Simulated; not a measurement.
# Zn2SrSb2, r2SCAN with spin-orbit coupling: a self-consistent calculation at fixed positions

Program: an electronic-structure code (development build), plane waves with its own PAW datasets. The cell is strained, with displaced atoms. It was generated, and needn't be a real material.

## Input

Lengths are in Å, energies in eV and positions fractional. Keys for the starting density, mixing and convergence are left out.

```yaml
crystal:
  lattice:
    - [2.34008, 4.002476, -0.060772]
    - [-2.262168, 3.957493, 0.0144]
    - [-0.128895, -0.045907, 7.873646]
  atoms:
    - { symbol: Zn, position: [0.370857, 0.288213, 0.619905] }
    - { symbol: Zn, position: [0.712233, 0.709493, 0.387055] }
    - { symbol: Sr, position: [0.0388, 0.984057, 0.011765] }
    - { symbol: Sb, position: [0.339058, 0.356069, 0.296603] }
    - { symbol: Sb, position: [0.690506, 0.633275, 0.747514] }
kpoints:
  mp_grid: { grid: [5, 5, 3], shift: [0.5, 0.5, 0.0] }
magnetization:
  noncollinear: true
  spin_orbit: true
scf:
  occupations: { method: cold, width: 0.1146 }
hamiltonian:
  pseudopotentials: { kind: paw_fr }
  xc: r2scan
basis:
  ecutwfc: 500
```

## Result

- Free energy: -23176.9971 eV per cell, -4635.3994 eV per atom (its zero depends on the PAW datasets)
- Energy extrapolated to zero smearing: -23176.9971 eV per cell
- Valence electrons: 64
- k-points at the start of the run: 38
- Spin: spinor wavefunctions, with every site's spin moment under 0.01 μB

Electrons near each atom are the smooth valence density's integral over a sphere (radii in Å: Zn 1.40, Sr 1.40, Sb 1.40). The spheres may overlap, only waves up to 11 Å⁻¹ are summed, and the values aren't ionic charges.

| Atom | Electrons |
|---|---|
| Zn 1 | 11.13 |
| Zn 2 | 11.10 |
| Sr 3 | 7.97 |
| Sb 4 | 13.30 |
| Sb 5 | 13.20 |

Long-wave Fourier components of the smooth valence density, as its integral over the cell times exp(-iG·r), in electrons:

| h k l | d, Å | Re | Im |
|---|---|---|---|
| 0 0 1 | 7.870 | -12.4 | 0.37 |
| 1 0 0 | 4.016 | -12.8 | 1.80 |
| 1 1 0 | 3.979 | -16.2 | 3.15 |
| 0 1 0 | 3.950 | -12.7 | 0.11 |
| 0 0 2 | 3.935 | -12.0 | 4.69 |
| 1 0 -1 | 3.628 | 20.9 | 0.97 |
| 1 1 -1 | 3.567 | 6.07 | -5.98 |
| 0 1 1 | 3.562 | 7.37 | 1.36 |
| 1 1 1 | 3.535 | 26.1 | -5.50 |
| 1 0 1 | 3.529 | 5.65 | -2.70 |
| 0 1 -1 | 3.499 | 13.7 | 3.63 |
| 1 0 -2 | 2.860 | 20.2 | -2.81 |
| 0 1 2 | 2.819 | 2.00 | -3.06 |
| 1 1 -2 | 2.814 | 3.01 | 4.97 |

This state isn't known to be the ground state.
